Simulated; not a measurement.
# B6Rh, a composed functional: a self-consistent calculation at fixed positions

Program: an electronic-structure code (development build), plane waves with its own PAW datasets. The cell is disordered. It was generated, and needn't be a real material.

## Input

Lengths are in Å, energies in eV and positions fractional. Keys for the starting density, mixing and convergence are left out.

```yaml
crystal:
  lattice:
    - [4.552021, -0.358586, 0.040623]
    - [0.420379, 3.635423, -0.196832]
    - [-0.26313, 0.633548, 4.194751]
  atoms:
    - { symbol: B, position: [0.199112, 0.727643, 0.43896] }
    - { symbol: B, position: [0.081424, 0.230154, 0.53032] }
    - { symbol: B, position: [0.761434, 0.321322, 0.83145] }
    - { symbol: B, position: [0.926132, 0.815178, 0.793005] }
    - { symbol: B, position: [0.145051, 0.411117, 0.072503] }
    - { symbol: B, position: [0.448957, 0.723128, 0.856133] }
    - { symbol: Rh, position: [0.588246, 0.123563, 0.333887] }
kpoints:
  mp_grid: { grid: [4, 5, 4], shift: [0.0, 0.5, 0.0] }
magnetization:
  spin_polarized: false
scf:
  occupations: { method: fermi_dirac, width: 0.0359 }
  lower_state_search: "off"
hamiltonian:
  pseudopotentials: { kind: paw }
  xc:
    exchange: { pbe: { weight: 1.0, kappa: 1.086, mu: 0.2679 } }
    correlation: { pbe: { weight: 1.0, beta: 0.084 } }
basis:
  ecutwfc: 420
```

## Result

- Free energy: -7378.4985 eV per cell, -1054.0712 eV per atom (its zero depends on the PAW datasets)
- Energy extrapolated to zero smearing: -7378.4945 eV per cell
- Valence electrons: 35
- k-points at the start of the run: 42
- Spin: not polarised

Electrons near each atom are the smooth valence density's integral over a sphere (radii in Å: B 1.15, Rh 1.40). The spheres may overlap, only waves up to 11 Å⁻¹ are summed, and the values aren't ionic charges.

| Atom | Electrons |
|---|---|
| B 1 | 2.71 |
| B 2 | 2.75 |
| B 3 | 2.77 |
| B 4 | 2.68 |
| B 5 | 2.65 |
| B 6 | 2.44 |
| Rh 7 | 16.15 |

Long-wave Fourier components of the smooth valence density, as its integral over the cell times exp(-iG·r), in electrons:

| h k l | d, Å | Re | Im |
|---|---|---|---|
| 1 0 0 | 4.553 | -7.89 | 4.95 |
| 0 0 1 | 4.224 | -5.96 | -7.62 |
| 0 1 0 | 3.648 | 6.85 | -7.80 |
| 1 0 -1 | 3.207 | 0.81 | -9.64 |
| 1 0 1 | 2.997 | 6.11 | 6.37 |
| 1 1 0 | 2.907 | -1.38 | 9.49 |
| 0 1 1 | 2.893 | -11.8 | -2.46 |
| 1 -1 0 | 2.790 | -10.7 | -0.46 |
| 0 1 -1 | 2.645 | 1.86 | 8.92 |
| 1 -1 -1 | 2.457 | 5.52 | -6.28 |
| 1 1 1 | 2.427 | 8.33 | -1.22 |
| 1 1 -1 | 2.363 | -6.96 | -6.46 |
| 2 0 0 | 2.276 | 3.51 | -7.80 |
| 1 -1 1 | 2.218 | 2.51 | 7.87 |

This state isn't known to be the ground state.
